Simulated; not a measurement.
# HoI6C3H3, a composed functional: a self-consistent calculation at fixed positions

Program: an electronic-structure code (development build), plane waves with its own PAW datasets. The cell is a known structure type with other elements put in, then strained and with its atoms displaced. It was generated, and needn't be a real material.

## Input

Lengths are in Å, energies in eV and positions fractional. Keys for the starting density, mixing and convergence are left out.

```yaml
crystal:
  lattice:
    - [7.652906, 4.279584, 1.77968]
    - [-7.675292, 4.241153, 1.953399]
    - [-0.044475, -8.601769, 2.048901]
  atoms:
    - { symbol: Ho, position: [0.160384, 0.170836, 0.167723] }
    - { symbol: I, position: [0.742465, 0.493743, 0.733541] }
    - { symbol: I, position: [0.740836, 0.740225, 0.492175] }
    - { symbol: I, position: [0.478121, 0.74455, 0.7409] }
    - { symbol: I, position: [0.012413, 0.431012, 0.008123] }
    - { symbol: I, position: [0.058638, 0.056231, 0.471554] }
    - { symbol: I, position: [0.417706, 0.015913, 0.017019] }
    - { symbol: C, position: [0.764173, 0.312099, 0.765633] }
    - { symbol: C, position: [0.762819, 0.77716, 0.311023] }
    - { symbol: C, position: [0.310153, 0.778884, 0.77143] }
    - { symbol: H, position: [0.531032, 0.036993, 0.544627] }
    - { symbol: H, position: [0.533691, 0.541483, 0.022161] }
    - { symbol: H, position: [0.054455, 0.574048, 0.55361] }
kpoints:
  mp_grid: { grid: [4, 4, 4], shift: [0.5, 0.0, 0.5] }
magnetization:
  spin_polarized: false
scf:
  occupations: { method: fermi_dirac, width: 0.0346 }
  lower_state_search: "off"
hamiltonian:
  pseudopotentials: { kind: paw }
  xc: { exchange: { rpbe: 0.25, pbe: 0.75 }, correlation: lda }
basis:
  ecutwfc: 420
```

## Result

- Free energy: -57651.0808 eV per cell, -4434.6985 eV per atom (its zero depends on the PAW datasets)
- Energy extrapolated to zero smearing: -57651.0030 eV per cell
- Valence electrons: 138
- k-points at the start of the run: 32
- Spin: not polarised

Electrons near each atom are the smooth valence density's integral over a sphere (radii in Å: Ho 1.40, I 1.40, C 1.06, H 0.66). The spheres may overlap, only waves up to 11 Å⁻¹ are summed, and the values aren't ionic charges.

| Atom | Electrons |
|---|---|
| Ho 1 | 18.90 |
| I 2 | 15.45 |
| I 3 | 15.47 |
| I 4 | 15.56 |
| I 5 | 15.90 |
| I 6 | 15.56 |
| I 7 | 15.77 |
| C 8 | 4.71 |
| C 9 | 4.33 |
| C 10 | 4.73 |
| H 11 | 0.58 |
| H 12 | 0.55 |
| H 13 | 0.64 |

Long-wave Fourier components of the smooth valence density, as its integral over the cell times exp(-iG·r), in electrons:

| h k l | d, Å | Re | Im |
|---|---|---|---|
| 1 -1 0 | 7.662 | 17.9 | -0.63 |
| 1 0 -1 | 7.496 | 18.6 | -1.47 |
| 0 1 -1 | 7.467 | 19.6 | 0.06 |
| 0 0 1 | 5.327 | 5.32 | 11.2 |
| 0 1 0 | 5.300 | 6.56 | 3.79 |
| 1 0 0 | 5.228 | 7.24 | 1.75 |
| 1 -1 -1 | 4.422 | -40.0 | 26.7 |
| 2 -1 -1 | 4.397 | -18.6 | -3.93 |
| 1 -2 1 | 4.379 | -17.0 | 3.67 |
| 1 -1 1 | 4.328 | -37.5 | -25.9 |
| 1 1 -2 | 4.286 | -15.4 | 4.15 |
| 1 1 -1 | 4.239 | -34.6 | -25.2 |
| 2 -2 0 | 3.831 | 35.9 | 1.42 |
| 1 -2 0 | 3.816 | 29.2 | -0.83 |

This state isn't known to be the ground state.
